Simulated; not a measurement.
# CrFe, PBEsol: a self-consistent calculation at fixed positions

Program: an electronic-structure code (development build), plane waves with its own PAW datasets. The cell is a known structure type with other elements put in, at an estimated volume. It was generated, and needn't be a real material.

## Input

Lengths are in Å, energies in eV and positions fractional. Keys for the starting density, mixing and convergence are left out.

```yaml
crystal:
  lattice:
    - [2.95740451, 0.0, 0.0]
    - [0.0, 2.95740451, 0.0]
    - [0.0, 0.0, 2.95740451]
  atoms:
    - { symbol: Cr, position: [0.0, 0.0, 0.0], spin: 2.59, spin_axis: [0.64067, 0.14859, -0.75331] }
    - { symbol: Fe, position: [0.5, 0.5, 0.5], spin: 3.46, spin_axis: [-0.6707, -0.36931, -0.64325] }
kpoints:
  mp_grid: { grid: [6, 6, 6], shift: [0.0, 0.0, 0.0] }
magnetization:
  noncollinear: true
  spin_orbit: false
scf:
  occupations: { method: fermi_dirac }
hamiltonian:
  pseudopotentials: { kind: paw }
  xc: pbesol
basis:
  ecutwfc: 420
```

## Result

The moments were held by a constraint that the input above leaves out: spin_locking {"lock_directions": true}.

- Free energy: -7797.3361 eV per cell, -3898.6680 eV per atom (its zero depends on the PAW datasets)
- Energy extrapolated to zero smearing: -7797.2883 eV per cell
- Valence electrons: 30
- k-points at the start of the run: 20
- Spin: spinor wavefunctions
- Total spin moment of the cell: about (-1.4, -0.8, -1.3) μB

Electrons near each atom are the smooth valence density's integral over a sphere (radii in Å: Cr 1.40, Fe 1.40). The spheres may overlap, only waves up to 11 Å⁻¹ are summed, and the values aren't ionic charges. The spin moments are the program's own, under a smooth weight round each atom that overlaps its neighbours', so an atom can show some of a neighbour's spin and they needn't add up to the total.

| Atom | Electrons | Spin moment (x, y, z), μB |
|---|---|---|
| Cr 1 | 13.54 | -0.01, -0.01, -0.01 |
| Fe 2 | 15.81 | -1.35, -0.74, -1.29 |

Long-wave Fourier components of the smooth valence density, as the integral over the cell of the density times exp(-iG·r), in electrons:

| h k l | d, Å | Re | Im |
|---|---|---|---|
| 0 0 1 | 2.957 | -2.06 | 0.00 |
| 0 1 0 | 2.957 | -2.06 | 0.00 |
| 1 0 0 | 2.957 | -2.06 | 0.00 |
| 0 1 1 | 2.091 | 15.5 | 0.00 |
| 0 1 -1 | 2.091 | 15.5 | 0.00 |
| 1 0 1 | 2.091 | 15.5 | 0.00 |
| 1 0 -1 | 2.091 | 15.5 | 0.00 |
| 1 1 0 | 2.091 | 15.5 | 0.00 |
| 1 -1 0 | 2.091 | 15.5 | 0.00 |
| 1 1 1 | 1.708 | -1.62 | 0.00 |
| 1 1 -1 | 1.708 | -1.62 | 0.00 |
| 1 -1 1 | 1.708 | -1.62 | 0.00 |
| 1 -1 -1 | 1.708 | -1.62 | 0.00 |
| 0 0 2 | 1.479 | 10.1 | 0.00 |
